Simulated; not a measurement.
# HgCu2N4, BLYP: a self-consistent calculation at fixed positions

Program: an electronic-structure code (development build), plane waves with its own PAW datasets. The cell is a known structure type with other elements put in, at an estimated volume. It was generated, and needn't be a real material.

## Input

Lengths are in Å, energies in eV and positions fractional. Keys for the starting density, mixing and convergence are left out.

```yaml
crystal:
  lattice:
    - [4.315137, 0.0, 0.0]
    - [0.0, 4.315137, 0.0]
    - [0.0, 0.0, 4.354172]
  atoms:
    - { symbol: Hg, position: [0.0, 0.0, 0.0] }
    - { symbol: Cu, position: [0.0, 0.5, 0.5] }
    - { symbol: Cu, position: [0.5, 0.0, 0.5] }
    - { symbol: "N", position: [0.255, 0.255, 0.275] }
    - { symbol: "N", position: [0.255, 0.745, 0.725] }
    - { symbol: "N", position: [0.745, 0.745, 0.275] }
    - { symbol: "N", position: [0.745, 0.255, 0.725] }
kpoints:
  mp_grid: { grid: [4, 4, 4], shift: [0.5, 0.5, 0.0] }
magnetization:
  spin_polarized: false
scf:
  occupations: { method: fermi_dirac, width: 0.0614 }
  lower_state_search: "off"
hamiltonian:
  pseudopotentials: { kind: paw }
  xc: blyp
basis:
  ecutwfc: 420
```

## Result

- Free energy: -28636.6012 eV per cell, -4090.9430 eV per atom (its zero depends on the PAW datasets)
- Energy extrapolated to zero smearing: -28636.5697 eV per cell
- Valence electrons: 78
- k-points at the start of the run: 9
- Spin: not polarised

Electrons near each atom are the smooth valence density's integral over a sphere (radii in Å: Hg 1.40, Cu 1.40, N 1.02). The spheres may overlap, only waves up to 11 Å⁻¹ are summed, and the values aren't ionic charges.

| Atom | Electrons |
|---|---|
| Hg 1 | 19.42 |
| Cu 2 | 20.14 |
| Cu 3 | 20.14 |
| N 4 | 4.90 |
| N 5 | 4.90 |
| N 6 | 4.90 |
| N 7 | 4.90 |

Long-wave Fourier components of the smooth valence density, as its integral over the cell times exp(-iG·r), in electrons:

| h k l | d, Å | Re | Im |
|---|---|---|---|
| 0 0 1 | 4.354 | -19.7 | 0.00 |
| 0 1 0 | 4.315 | 14.9 | 0.00 |
| 1 0 0 | 4.315 | 14.9 | 0.00 |
| 0 1 1 | 3.065 | 12.6 | 0.00 |
| 0 1 -1 | 3.065 | 12.6 | 0.00 |
| 1 0 1 | 3.065 | 12.6 | 0.00 |
| 1 0 -1 | 3.065 | 12.6 | 0.00 |
| 1 1 0 | 3.051 | -16.4 | 0.00 |
| 1 -1 0 | 3.051 | -16.4 | 0.00 |
| 1 1 1 | 2.499 | 36.7 | 11.1 |
| 1 1 -1 | 2.499 | 36.7 | -11.1 |
| 1 -1 1 | 2.499 | 36.7 | -11.1 |
| 1 -1 -1 | 2.499 | 36.7 | 11.1 |
| 0 0 2 | 2.177 | 24.0 | 0.00 |

This state isn't known to be the ground state.
